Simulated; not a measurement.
# Zn2Mn4O8, PBEsol: a self-consistent calculation at fixed positions

Program: an electronic-structure code (development build), plane waves with its own PAW datasets. The cell is a slab in vacuum. It was generated, and needn't be a real material.

## Input

Lengths are in Å, energies in eV and positions fractional. Keys for the starting density, mixing and convergence are left out.

```yaml
crystal:
  lattice:
    - [5.613455, 0.0, 0.0]
    - [2.827191, 5.675891, 0.0]
    - [0.0, 0.0, 21.3381593]
  atoms:
    - { symbol: Zn, position: [0.977463, 0.982012, 0.39834739] }
    - { symbol: Zn, position: [0.026994, 0.901758, 0.57140176] }
    - { symbol: Mn, position: [0.359879, 0.222559, 0.60165261], spin: 4.5 }
    - { symbol: Mn, position: [0.498481, 0.439733, 0.48770746], spin: 4.5 }
    - { symbol: Mn, position: [0.498411, 0.932476, 0.4860419], spin: 4.5 }
    - { symbol: Mn, position: [0.999382, 0.437416, 0.48498659], spin: 4.5 }
    - { symbol: O, position: [0.177365, 0.549876, 0.5407315] }
    - { symbol: O, position: [0.354029, 0.769041, 0.43013707] }
    - { symbol: O, position: [0.324737, 0.290358, 0.43643798] }
    - { symbol: O, position: [0.81291, 0.773234, 0.4300194] }
    - { symbol: O, position: [0.807088, 0.328313, 0.43250416] }
    - { symbol: O, position: [0.201955, 0.091113, 0.5432487] }
    - { symbol: O, position: [0.676724, 0.585118, 0.5369327] }
    - { symbol: O, position: [0.648217, 0.093061, 0.54233898] }
kpoints:
  mp_grid: { grid: [4, 3, 1], shift: [0.0, 0.5, 0.0] }
magnetization:
  spin_polarized: true
scf:
  occupations: { method: fermi_dirac }
hamiltonian:
  pseudopotentials: { kind: paw }
  xc: pbesol
efield:
  axis: 3
  dipole_correction: true
basis:
  ecutwfc: 420
```

## Result

- Free energy: -26517.6142 eV per cell, -1894.1153 eV per atom (its zero depends on the PAW datasets)
- Energy extrapolated to zero smearing: -26517.5192 eV per cell
- Valence electrons: 132
- k-points at the start of the run: 7
- Spin: collinear
- Total spin moment of the cell: about 5.2 μB

Electrons near each atom are the smooth valence density's integral over a sphere (radii in Å: Zn 1.40, Mn 1.40, O 0.95). The spheres may overlap, only waves up to 11 Å⁻¹ are summed, and the values aren't ionic charges. The spin moments are the program's own, from other spheres that don't overlap.

| Atom | Electrons | Spin moment, μB |
|---|---|---|
| Zn 1 | 11.11 | 0.02 |
| Zn 2 | 11.28 | 0.00 |
| Mn 3 | 14.36 | -3.66 |
| Mn 4 | 14.89 | 2.90 |
| Mn 5 | 14.74 | 2.91 |
| Mn 6 | 15.12 | 2.80 |
| O 7 | 5.66 | -0.02 |
| O 8 | 5.51 | -0.01 |
| O 9 | 5.55 | -0.01 |
| O 10 | 5.51 | -0.03 |
| O 11 | 5.61 | 0.05 |
| O 12 | 5.68 | -0.08 |
| O 13 | 5.57 | 0.01 |
| O 14 | 5.66 | -0.08 |

Long-wave Fourier components of the smooth valence density, as the integral over the cell of the density times exp(-iG·r), in electrons:

| h k l | d, Å | Re | Im |
|---|---|---|---|
| 0 0 1 | 21.338 | -121 | -0.81 |
| 0 0 2 | 10.669 | 93.4 | 1.95 |
| 0 0 3 | 7.113 | -57.2 | -3.33 |
| 0 1 0 | 5.676 | 5.38 | -10.8 |
| 0 1 1 | 5.485 | 4.16 | 10.2 |
| 0 1 -1 | 5.485 | -8.80 | 8.10 |
| 0 0 4 | 5.335 | 23.2 | 4.53 |
| 1 1 0 | 5.039 | -7.79 | 6.34 |
| 1 0 0 | 5.025 | -4.23 | -10.1 |
| 0 1 2 | 5.011 | -15.3 | -7.85 |
| 0 1 -2 | 5.011 | 4.17 | -2.15 |
| 1 1 1 | 4.904 | 2.61 | -11.8 |
| 1 1 -1 | 4.904 | 13.6 | 3.07 |
| 1 0 1 | 4.891 | 13.5 | 3.16 |

A later search on this cell and these settings reached a state 2.8 meV per atom lower, so the state above isn't the ground state.
